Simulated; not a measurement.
# Yb2Ga9Ru5, PBE: a self-consistent calculation at fixed positions

Program: an electronic-structure code (development build), plane waves with its own PAW datasets. The cell is a crystal's, with a point defect. It was generated, and needn't be a real material.

## Input

Lengths are in Å, energies in eV and positions fractional. Keys for the starting density, mixing and convergence are left out.

```yaml
crystal:
  lattice:
    - [0.007392, 6.126889, -0.025925]
    - [6.191667, 0.007392, 0.005242]
    - [3.093781, 3.095576, -6.531393]
  atoms:
    - { symbol: Yb, position: [0.498482, 0.970225, 0.009279] }
    - { symbol: Yb, position: [0.026959, 0.505849, 0.986883] }
    - { symbol: Ga, position: [0.163692, 0.188944, 0.612412] }
    - { symbol: Ru, position: [0.860538, 0.837815, 0.347072] }
    - { symbol: Ru, position: [0.786864, 0.233781, 0.502676] }
    - { symbol: Ru, position: [0.253191, 0.721624, 0.485333] }
    - { symbol: Ru, position: [0.463154, 0.506648, 0.009866] }
    - { symbol: Ga, position: [0.43284, 0.459519, 0.691024] }
    - { symbol: Ru, position: [0.444827, 0.89337, 0.689955] }
    - { symbol: Ga, position: [0.881209, 0.827011, 0.685684] }
    - { symbol: Ga, position: [0.826909, 0.419579, 0.706511] }
    - { symbol: Ga, position: [0.572617, 0.157361, 0.308695] }
    - { symbol: Ga, position: [0.586759, 0.567978, 0.301005] }
    - { symbol: Ga, position: [0.121783, 0.585054, 0.267239] }
    - { symbol: Ga, position: [0.173595, 0.144889, 0.291039] }
    - { symbol: Ga, position: [0.005629, 0.997574, 0.984525] }
kpoints:
  mp_grid: { grid: [3, 3, 3], shift: [0.5, 0.0, 0.5] }
magnetization:
  spin_polarized: false
scf:
  occupations: { method: fermi_dirac }
  lower_state_search: "off"
hamiltonian:
  pseudopotentials: { kind: paw }
  xc: pbe
basis:
  ecutwfc: 420
```

## Result

- Free energy: -91033.1132 eV per cell, -5689.5696 eV per atom (its zero depends on the PAW datasets)
- Energy extrapolated to zero smearing: -91032.8937 eV per cell
- Valence electrons: 245
- k-points at the start of the run: 14
- Spin: not polarised

Electrons near each atom are the smooth valence density's integral over a sphere (radii in Å: Yb 1.40, Ga 1.40, Ru 1.40). The spheres may overlap, only waves up to 11 Å⁻¹ are summed, and the values aren't ionic charges.

| Atom | Electrons |
|---|---|
| Yb 1 | 22.20 |
| Yb 2 | 22.28 |
| Ga 3 | 12.35 |
| Ru 4 | 15.34 |
| Ru 5 | 15.52 |
| Ru 6 | 15.41 |
| Ru 7 | 15.27 |
| Ga 8 | 12.40 |
| Ru 9 | 15.30 |
| Ga 10 | 12.47 |
| Ga 11 | 12.48 |
| Ga 12 | 12.39 |
| Ga 13 | 12.41 |
| Ga 14 | 12.69 |
| Ga 15 | 12.63 |
| Ga 16 | 12.24 |

Long-wave Fourier components of the smooth valence density, as its integral over the cell times exp(-iG·r), in electrons:

| h k l | d, Å | Re | Im |
|---|---|---|---|
| 0 0 1 | 6.521 | -5.87 | -3.24 |
| 0 1 0 | 5.597 | -4.22 | 8.57 |
| 0 1 1 | 5.590 | -6.46 | 4.15 |
| 1 0 1 | 5.564 | -8.33 | -9.88 |
| 1 0 0 | 5.527 | -0.75 | -5.58 |
| 1 1 1 | 4.360 | -10.6 | 2.35 |
| 1 -1 0 | 4.350 | -15.7 | 5.48 |
| 1 1 2 | 3.633 | -8.06 | 3.80 |
| 1 -1 1 | 3.631 | -13.6 | 1.82 |
| 1 1 0 | 3.616 | -4.72 | 3.70 |
| 1 -1 -1 | 3.606 | -6.09 | 8.62 |
| 0 1 -1 | 3.561 | -7.01 | 7.60 |
| 1 0 2 | 3.560 | -2.96 | -1.71 |
| 0 1 2 | 3.555 | 0.10 | -0.03 |

This state isn't known to be the ground state.
